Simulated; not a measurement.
# W2Al2B2, a composed functional: a self-consistent calculation at fixed positions

Program: an electronic-structure code (development build), plane waves with its own PAW datasets. The cell is strained, with displaced atoms. It was generated, and needn't be a real material.

## Input

Lengths are in Å, energies in eV and positions fractional. Keys for the starting density, mixing and convergence are left out.

```yaml
crystal:
  lattice:
    - [3.185539, -0.018472, 0.004045]
    - [1.632886, -7.064298, -0.043921]
    - [-0.003919, -0.020497, -3.05169]
  atoms:
    - { symbol: W, position: [0.902865, 0.168673, 0.795348] }
    - { symbol: W, position: [0.075549, 0.820888, 0.271563] }
    - { symbol: Al, position: [0.287621, 0.391249, 0.234922] }
    - { symbol: Al, position: [0.715904, 0.61137, 0.763008] }
    - { symbol: B, position: [0.440456, 0.080478, 0.23575] }
    - { symbol: B, position: [0.542931, 0.920915, 0.738409] }
kpoints:
  mp_grid: { grid: [6, 3, 6], shift: [0.5, 0.5, 0.0] }
magnetization:
  spin_polarized: false
scf:
  occupations: { method: fermi_dirac, width: 0.0759 }
  lower_state_search: "off"
hamiltonian:
  pseudopotentials: { kind: paw }
  xc: { exchange: b88, correlation: vwn5 }
basis:
  ecutwfc: 420
```

## Result

- Free energy: -22444.1305 eV per cell, -3740.6884 eV per atom (its zero depends on the PAW datasets)
- Energy extrapolated to zero smearing: -22444.1197 eV per cell
- Valence electrons: 40
- k-points at the start of the run: 54
- Spin: not polarised

Electrons near each atom are the smooth valence density's integral over a sphere (radii in Å: W 1.40, Al 1.40, B 1.15). The spheres may overlap, only waves up to 11 Å⁻¹ are summed, and the values aren't ionic charges.

| Atom | Electrons |
|---|---|
| W 1 | 12.95 |
| W 2 | 12.92 |
| Al 3 | 2.61 |
| Al 4 | 2.68 |
| B 5 | 3.44 |
| B 6 | 3.41 |

Long-wave Fourier components of the smooth valence density, as its integral over the cell times exp(-iG·r), in electrons:

| h k l | d, Å | Re | Im |
|---|---|---|---|
| 0 1 0 | 7.054 | 12.4 | 0.39 |
| 0 2 0 | 3.527 | -7.90 | -0.70 |
| 1 1 0 | 3.115 | 9.57 | 1.21 |
| 1 0 0 | 3.099 | 10.1 | 0.77 |
| 0 0 1 | 3.051 | 1.29 | -0.24 |
| 0 1 1 | 2.814 | 10.6 | -2.40 |
| 0 1 -1 | 2.787 | -9.50 | -2.98 |
| 1 2 0 | 2.651 | -2.23 | -0.24 |
| 1 -1 0 | 2.623 | -1.95 | -0.13 |
| 0 3 0 | 2.351 | -10.1 | -1.03 |
| 0 2 1 | 2.323 | 6.43 | -1.29 |
| 0 2 -1 | 2.293 | -6.86 | -2.52 |
| 1 0 -1 | 2.180 | 5.59 | 1.45 |
| 1 1 1 | 2.180 | 5.58 | -0.56 |

This state isn't known to be the ground state.
